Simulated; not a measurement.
# Tm4Sn2S10, a composed functional: a self-consistent calculation at fixed positions

Program: an electronic-structure code (development build), plane waves with its own PAW datasets. The cell is a known structure type with other elements put in, then strained and with its atoms displaced. It was generated, and needn't be a real material.

## Input

Lengths are in Å, energies in eV and positions fractional. Keys for the starting density, mixing and convergence are left out.

```yaml
crystal:
  lattice:
    - [7.714908, 0.07539, -0.055401]
    - [0.108815, 11.161525, 0.145228]
    - [-0.027994, 0.050841, 3.874796]
  atoms:
    - { symbol: Tm, position: [0.438484, 0.149642, 0.504496] }
    - { symbol: Tm, position: [0.5768, 0.850234, 0.503916] }
    - { symbol: Tm, position: [0.946099, 0.313401, 0.519146] }
    - { symbol: Tm, position: [0.021484, 0.672194, 0.524132] }
    - { symbol: Sn, position: [0.993432, 0.98519, 0.052409] }
    - { symbol: Sn, position: [0.482445, 0.484138, 0.023874] }
    - { symbol: S, position: [0.847088, 0.074748, 0.472182] }
    - { symbol: S, position: [0.179293, 0.913983, 0.438265] }
    - { symbol: S, position: [0.310202, 0.43231, 0.493456] }
    - { symbol: S, position: [0.686551, 0.586714, 0.494509] }
    - { symbol: S, position: [0.161211, 0.22305, 0.968941] }
    - { symbol: S, position: [0.851535, 0.793613, 0.909857] }
    - { symbol: S, position: [0.681535, 0.306453, 0.978498] }
    - { symbol: S, position: [0.335438, 0.69681, 0.022046] }
    - { symbol: S, position: [0.51377, 0.975831, 0.011809] }
    - { symbol: S, position: [0.017754, 0.502517, 0.074819] }
kpoints:
  mp_grid: { grid: [3, 2, 5], shift: [0.0, 0.0, 0.5] }
magnetization:
  spin_polarized: false
scf:
  occupations: { method: fermi_dirac, width: 0.0542 }
  lower_state_search: "off"
hamiltonian:
  pseudopotentials: { kind: paw }
  xc:
    exchange: { pbe: { weight: 1.0, kappa: 0.834, mu: 0.1324 } }
    correlation: lyp
basis:
  ecutwfc: 420
```

## Result

- Free energy: -71895.8439 eV per cell, -4493.4902 eV per atom (its zero depends on the PAW datasets)
- Energy extrapolated to zero smearing: -71895.5197 eV per cell
- Valence electrons: 180
- k-points at the start of the run: 16
- Spin: not polarised

Electrons near each atom are the smooth valence density's integral over a sphere (radii in Å: Tm 1.40, Sn 1.40, S 1.32). The spheres may overlap, only waves up to 11 Å⁻¹ are summed, and the values aren't ionic charges.

| Atom | Electrons |
|---|---|
| Tm 1 | 20.73 |
| Tm 2 | 21.00 |
| Tm 3 | 20.87 |
| Tm 4 | 20.95 |
| Sn 5 | 12.59 |
| Sn 6 | 12.32 |
| S 7 | 5.47 |
| S 8 | 5.48 |
| S 9 | 5.39 |
| S 10 | 5.23 |
| S 11 | 5.35 |
| S 12 | 5.51 |
| S 13 | 5.34 |
| S 14 | 5.20 |
| S 15 | 5.56 |
| S 16 | 5.28 |

Long-wave Fourier components of the smooth valence density, as its integral over the cell times exp(-iG·r), in electrons:

| h k l | d, Å | Re | Im |
|---|---|---|---|
| 0 1 0 | 11.157 | 5.59 | 0.91 |
| 1 0 0 | 7.713 | 4.99 | 4.61 |
| 1 1 0 | 6.404 | -20.1 | 4.40 |
| 1 -1 0 | 6.287 | -9.41 | 1.03 |
| 0 2 0 | 5.579 | -11.1 | 4.11 |
| 1 2 0 | 4.563 | -30.0 | -7.29 |
| 1 -2 0 | 4.478 | 3.91 | -1.44 |
| 0 0 1 | 3.873 | -45.4 | -0.36 |
| 2 0 0 | 3.857 | 64.6 | 6.71 |
| 0 3 0 | 3.719 | 1.66 | 6.98 |
| 0 1 1 | 3.689 | -6.38 | -2.43 |
| 2 1 0 | 3.667 | 31.7 | -2.53 |
| 0 1 -1 | 3.630 | -6.36 | 2.79 |
| 2 -1 0 | 3.623 | -26.5 | -4.82 |

This state isn't known to be the ground state.
